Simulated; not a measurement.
# GeLi, PBE: a self-consistent calculation at fixed positions

Program: an electronic-structure code (development build), plane waves with its own PAW datasets. The system is an isolated atom, molecule or cluster in a periodic box.

## Input

Lengths are in Å, energies in eV and positions fractional. Keys for the starting density, mixing and convergence are left out.

```yaml
crystal:
  lattice:
    - [10.880743, 0.0, 0.0]
    - [0.0, 6.859395, 0.0]
    - [0.0, 0.0, 10.299193]
  atoms:
    - { symbol: Ge, position: [0.585544, 0.242991, 0.163564] }
    - { symbol: Li, position: [0.766955, 0.169037, 0.273983] }
kpoints:
  mp_grid: { grid: [1, 1, 1], shift: [0.0, 0.0, 0.0] }
magnetization:
  spin_polarized: false
scf:
  occupations: { method: fermi_dirac }
  lower_state_search: "off"
hamiltonian:
  pseudopotentials: { kind: paw }
  xc: pbe
basis:
  ecutwfc: 420
```

## Result

- Free energy: -4495.4329 eV per cell, -2247.7164 eV per atom (its zero depends on the PAW datasets)
- Energy extrapolated to zero smearing: -4495.2924 eV per cell
- Valence electrons: 17
- k-points at the start of the run: 1
- Spin: not polarised

Electrons near each atom are the smooth valence density's integral over a sphere (radii in Å: Ge 1.40, Li 1.40). The spheres may overlap, only waves up to 11 Å⁻¹ are summed, and the values aren't ionic charges.

| Atom | Electrons |
|---|---|
| Ge 1 | 12.48 |
| Li 2 | 2.52 |

Long-wave Fourier components of the smooth valence density, as its integral over the cell times exp(-iG·r), in electrons:

| h k l | d, Å | Re | Im |
|---|---|---|---|
| 1 0 0 | 10.881 | -11.6 | 9.57 |
| 0 0 1 | 10.299 | 6.73 | -14.2 |
| 1 0 1 | 7.480 | 2.38 | 12.5 |
| 1 0 -1 | 7.480 | -14.0 | -6.33 |
| 0 1 0 | 6.859 | 1.68 | -15.1 |
| 1 1 0 | 5.803 | 8.04 | 12.0 |
| 1 -1 0 | 5.803 | -8.83 | -9.22 |
| 0 1 1 | 5.709 | -12.6 | -7.74 |
| 0 1 -1 | 5.709 | 12.8 | -4.65 |
| 2 0 0 | 5.440 | 3.46 | -10.4 |
| 0 0 2 | 5.150 | -7.76 | -10.1 |
| 1 1 1 | 5.055 | 12.7 | -1.52 |
| 1 1 -1 | 5.055 | -7.32 | 12.3 |
| 1 -1 1 | 5.055 | -10.5 | 2.23 |

This state isn't known to be the ground state.
